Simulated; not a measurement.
# IO3KF, r2SCAN50: a self-consistent calculation at fixed positions

Program: an electronic-structure code (development build), plane waves with its own PAW datasets. The cell is a crystal's, with a point defect. It was generated, and needn't be a real material.

## Input

Lengths are in Å, energies in eV and positions fractional. Keys for the starting density, mixing and convergence are left out.

```yaml
crystal:
  lattice:
    - [3.33285, 1.917668, 2.774096]
    - [-3.343058, 1.940934, 2.770226]
    - [0.015045, -3.864215, 2.776042]
  atoms:
    - { symbol: I, position: [0.500417, 0.501727, 0.496363] }
    - { symbol: O, position: [0.532123, 0.122026, 0.554504] }
    - { symbol: O, position: [0.56173, 0.53593, 0.099315] }
    - { symbol: O, position: [0.120017, 0.541999, 0.544453] }
    - { symbol: K, position: [0.014793, 0.010813, 0.996727] }
    - { symbol: F, position: [0.543925, 0.739988, 0.843277] }
kpoints:
  mp_grid: { grid: [2, 2, 2], shift: [0, 0, 0] }
magnetization:
  spin_polarized: false
scf:
  occupations: { method: fermi_dirac }
hamiltonian:
  pseudopotentials: { kind: paw }
  xc: r2scan50
total_charge: -1
basis:
  ecutwfc: 500
```

## Result

The hybrid ran on the mesh above. Its free energy and density were then corrected to a 4×4×4 mesh, by adding the change that an r2SCAN run showed between the two meshes.

- Free energy: -11566.3489 eV per cell, -1927.7248 eV per atom (its zero depends on the PAW datasets)
- Valence electrons: 52
- k-points at the start of the run: 8
- Spin: not polarised

Electrons near each atom are the smooth valence density's integral over a sphere (radii in Å: I 1.40, O 0.95, K 1.40, F 0.96). The spheres may overlap, only waves up to 11 Å⁻¹ are summed, and the values aren't ionic charges.

| Atom | Electrons |
|---|---|
| I 1 | 16.09 |
| O 2 | 5.80 |
| O 3 | 5.83 |
| O 4 | 5.80 |
| K 5 | 7.80 |
| F 6 | 7.01 |

Long-wave Fourier components of the smooth valence density, as its integral over the cell times exp(-iG·r), in electrons:

| h k l | d, Å | Re | Im |
|---|---|---|---|
| 0 0 1 | 4.757 | -8.84 | 5.40 |
| 0 1 0 | 4.755 | -13.4 | 4.97 |
| 1 0 0 | 4.740 | -19.1 | 0.71 |
| 1 0 1 | 3.384 | 11.0 | 1.74 |
| 1 1 0 | 3.377 | 13.6 | -1.38 |
| 0 1 1 | 3.373 | 10.0 | 8.37 |
| 0 1 -1 | 3.353 | 16.9 | 2.66 |
| 1 -1 0 | 3.338 | 14.4 | 4.22 |
| 1 0 -1 | 3.333 | 10.1 | 6.26 |
| 1 1 1 | 2.773 | 2.82 | -16.8 |
| 1 -1 1 | 2.741 | 2.38 | -1.16 |
| 1 1 -1 | 2.735 | 1.36 | -7.49 |
| 1 -1 -1 | 2.724 | 11.1 | 5.66 |
| 0 0 2 | 2.379 | 17.1 | -3.10 |

This state isn't known to be the ground state.
